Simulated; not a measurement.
# CuO2Ag2, a composed functional: a self-consistent calculation at fixed positions

Program: an electronic-structure code (development build), plane waves with its own PAW datasets. The cell is a known structure type with other elements put in, at an estimated volume. It was generated, and needn't be a real material.

## Input

Lengths are in Å, energies in eV and positions fractional. Keys for the starting density, mixing and convergence are left out.

```yaml
crystal:
  lattice:
    - [0.0, 3.23928692, 0.0]
    - [3.23928692, 0.0, 0.0]
    - [1.61964396, 1.61964396, -5.92919059]
  atoms:
    - { symbol: Cu, position: [0.0, 0.0, 0.0], spin: 1.0 }
    - { symbol: O, position: [0.0, 0.5, 0.0], spin: 0.0 }
    - { symbol: O, position: [0.5, 0.0, 0.0], spin: 0.0 }
    - { symbol: Ag, position: [0.25, 0.75, 0.5], spin: 0.0 }
    - { symbol: Ag, position: [0.75, 0.25, 0.5], spin: 0.0 }
kpoints:
  mp_grid: { grid: [6, 6, 3], shift: [0, 0, 0] }
magnetization:
  spin_polarized: true
scf:
  occupations: { method: fermi_dirac }
hamiltonian:
  pseudopotentials: { kind: paw }
  xc:
    exchange: pbe
    correlation: pbe
    exx: { coeff: 0.383, omega: 0.246 }
basis:
  ecutwfc: 420
```

## Result

- Free energy: -22936.8459 eV per cell, -4587.3692 eV per atom (its zero depends on the PAW datasets)
- Energy extrapolated to zero smearing: -22936.8287 eV per cell
- Valence electrons: 69
- k-points at the start of the run: 34
- Spin: collinear
- Total spin moment of the cell: about -0.7 μB

Electrons near each atom are the smooth valence density's integral over a sphere (radii in Å: Cu 1.40, O 0.95, Ag 1.40). The spheres may overlap, only waves up to 11 Å⁻¹ are summed, and the values aren't ionic charges. The spin moments are the program's own, from other spheres that don't overlap.

| Atom | Electrons | Spin moment, μB |
|---|---|---|
| Cu 1 | 22.46 | 0.15 |
| O 2 | 5.88 | -0.50 |
| O 3 | 5.98 | -0.25 |
| Ag 4 | 18.79 | 0.00 |
| Ag 5 | 18.79 | 0.00 |

Long-wave Fourier components of the smooth valence density, as its integral over the cell times exp(-iG·r), in electrons:

| h k l | d, Å | Re | Im |
|---|---|---|---|
| 0 0 1 | 5.929 | -5.15 | 0.00 |
| 0 1 0 | 3.125 | 14.6 | 0.00 |
| 0 1 1 | 3.125 | 14.6 | 0.00 |
| 1 0 0 | 3.125 | 14.5 | 0.00 |
| 1 0 1 | 3.125 | 14.5 | 0.00 |
| 0 0 2 | 2.965 | 48.2 | 0.00 |
| 1 0 -1 | 2.506 | 13.0 | 0.00 |
| 0 1 2 | 2.506 | 13.2 | 0.00 |
| 0 1 -1 | 2.506 | 13.2 | 0.00 |
| 1 0 2 | 2.506 | 13.0 | 0.00 |
| 1 1 1 | 2.291 | -14.6 | 0.00 |
| 1 -1 0 | 2.291 | -14.6 | 0.00 |
| 1 1 0 | 2.137 | 23.6 | 0.00 |
| 1 -1 -1 | 2.137 | 23.6 | 0.00 |

This state isn't known to be the ground state.
